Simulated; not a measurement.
# Ru2Ag4, r2SCAN: a self-consistent calculation at fixed positions

Program: an electronic-structure code (development build), plane waves with its own PAW datasets. The cell is a known structure type with other elements put in, at an estimated volume. It was generated, and needn't be a real material.

## Input

Lengths are in Å, energies in eV and positions fractional. Keys for the starting density, mixing and convergence are left out.

```yaml
crystal:
  lattice:
    - [5.5109823, 0.0, 0.0]
    - [0.0, 5.5109823, 0.0]
    - [0.0, 0.0, 3.80516135]
  atoms:
    - { symbol: Ru, position: [0.0, 0.0, 0.0] }
    - { symbol: Ru, position: [0.5, 0.5, 0.5] }
    - { symbol: Ag, position: [0.3053, 0.3053, 0.0] }
    - { symbol: Ag, position: [0.1947, 0.8053, 0.5] }
    - { symbol: Ag, position: [0.6947, 0.6947, 0.0] }
    - { symbol: Ag, position: [0.8053, 0.1947, 0.5] }
kpoints:
  mp_grid: { grid: [3, 3, 5], shift: [0.0, 0.0, 0.0] }
magnetization:
  spin_polarized: false
scf:
  occupations: { method: fermi_dirac }
  lower_state_search: "off"
hamiltonian:
  pseudopotentials: { kind: paw }
  xc: r2scan
basis:
  ecutwfc: 500
```

## Result

- Free energy: -42186.6131 eV per cell, -7031.1022 eV per atom (its zero depends on the PAW datasets)
- Energy extrapolated to zero smearing: -42186.4672 eV per cell
- Valence electrons: 108
- k-points at the start of the run: 9
- Spin: not polarised

Electrons near each atom are the smooth valence density's integral over a sphere (radii in Å: Ru 1.40, Ag 1.40). The spheres may overlap, only waves up to 11 Å⁻¹ are summed, and the values aren't ionic charges.

| Atom | Electrons |
|---|---|
| Ru 1 | 15.53 |
| Ru 2 | 15.53 |
| Ag 3 | 18.35 |
| Ag 4 | 18.35 |
| Ag 5 | 18.35 |
| Ag 6 | 18.35 |

Long-wave Fourier components of the smooth valence density, as its integral over the cell times exp(-iG·r), in electrons:

| h k l | d, Å | Re | Im |
|---|---|---|---|
| 1 1 0 | 3.897 | 30.2 | 0.00 |
| 1 -1 0 | 3.897 | 30.2 | 0.00 |
| 0 1 1 | 3.131 | 2.34 | 0.00 |
| 0 1 -1 | 3.131 | 2.34 | 0.00 |
| 1 0 1 | 3.131 | 2.34 | 0.00 |
| 1 0 -1 | 3.131 | 2.34 | 0.00 |
| 0 2 0 | 2.756 | -18.3 | 0.00 |
| 2 0 0 | 2.756 | -18.3 | 0.00 |
| 1 1 1 | 2.723 | -41.2 | 0.00 |
| 1 1 -1 | 2.723 | -41.2 | 0.00 |
| 1 -1 1 | 2.723 | 41.2 | 0.00 |
| 1 -1 -1 | 2.723 | 41.2 | 0.00 |
| 1 2 0 | 2.465 | 25.6 | 0.00 |
| 1 -2 0 | 2.465 | -25.6 | 0.00 |

This state isn't known to be the ground state.
